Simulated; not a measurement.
# Ba3MnTa2O9, a composed functional: a self-consistent calculation at fixed positions

Program: an electronic-structure code (development build), plane waves with its own PAW datasets. The cell is a known structure type with other elements put in, at an estimated volume. It was generated, and needn't be a real material.

## Input

Lengths are in Å, energies in eV and positions fractional. Keys for the starting density, mixing and convergence are left out.

```yaml
crystal:
  lattice:
    - [5.70605777, 0.0, 0.0]
    - [-2.85302343, 4.94158981, 0.0]
    - [0.0, 0.0, 7.01046977]
  atoms:
    - { symbol: Ba, position: [0.33333, 0.66667, 0.665] }
    - { symbol: Ba, position: [0.66667, 0.33333, 0.335] }
    - { symbol: Ba, position: [0.0, 0.0, 0.0] }
    - { symbol: Mn, position: [0.0, 0.0, 0.5] }
    - { symbol: Ta, position: [0.33333, 0.66667, 0.1776] }
    - { symbol: Ta, position: [0.66667, 0.33333, 0.8224] }
    - { symbol: O, position: [0.5, 0.0, 0.0] }
    - { symbol: O, position: [0.0, 0.5, 0.0] }
    - { symbol: O, position: [0.5, 0.5, 0.0] }
    - { symbol: O, position: [0.17082, 0.34164, 0.32515] }
    - { symbol: O, position: [0.65836, 0.82918, 0.32515] }
    - { symbol: O, position: [0.17082, 0.82918, 0.32515] }
    - { symbol: O, position: [0.34164, 0.17082, 0.67485] }
    - { symbol: O, position: [0.82918, 0.65836, 0.67485] }
    - { symbol: O, position: [0.82918, 0.17082, 0.67485] }
kpoints:
  mp_grid: { grid: [4, 4, 3], shift: [0.0, 0.0, 0.0] }
magnetization:
  spin_polarized: false
scf:
  occupations: { method: fermi_dirac }
  lower_state_search: "off"
hamiltonian:
  pseudopotentials: { kind: paw }
  xc: { exchange: pbe, correlation: pbe }
basis:
  ecutwfc: 420
```

## Result

- Free energy: -46737.2961 eV per cell, -3115.8197 eV per atom (its zero depends on the PAW datasets)
- Energy extrapolated to zero smearing: -46737.1970 eV per cell
- Valence electrons: 125
- k-points at the start of the run: 9
- Spin: not polarised

Electrons near each atom are the smooth valence density's integral over a sphere (radii in Å: Ba 1.40, Mn 1.40, Ta 1.40, O 0.95). The spheres may overlap, only waves up to 11 Å⁻¹ are summed, and the values aren't ionic charges.

| Atom | Electrons |
|---|---|
| Ba 1 | 7.43 |
| Ba 2 | 7.43 |
| Ba 3 | 7.44 |
| Mn 4 | 14.68 |
| Ta 5 | 12.12 |
| Ta 6 | 12.12 |
| O 7 | 5.77 |
| O 8 | 5.77 |
| O 9 | 5.77 |
| O 10 | 5.75 |
| O 11 | 5.75 |
| O 12 | 5.75 |
| O 13 | 5.75 |
| O 14 | 5.75 |
| O 15 | 5.75 |

Long-wave Fourier components of the smooth valence density, as its integral over the cell times exp(-iG·r), in electrons:

| h k l | d, Å | Re | Im |
|---|---|---|---|
| 0 0 1 | 7.011 | -2.63 | 0.00 |
| 0 1 0 | 4.942 | 2.19 | 0.00 |
| 1 0 0 | 4.942 | 2.19 | 0.00 |
| 1 -1 0 | 4.942 | 2.19 | 0.00 |
| 0 1 1 | 4.039 | -1.01 | 0.00 |
| 0 1 -1 | 4.039 | -28.5 | 0.00 |
| 1 0 1 | 4.039 | -28.5 | 0.00 |
| 1 0 -1 | 4.039 | -1.01 | 0.00 |
| 1 -1 1 | 4.039 | -1.01 | 0.00 |
| 1 -1 -1 | 4.039 | -28.5 | 0.00 |
| 0 0 2 | 3.505 | -0.43 | 0.00 |
| 0 1 2 | 2.859 | 18.5 | 0.00 |
| 0 1 -2 | 2.859 | 5.44 | 0.00 |
| 1 0 2 | 2.859 | 5.44 | 0.00 |

This state isn't known to be the ground state.
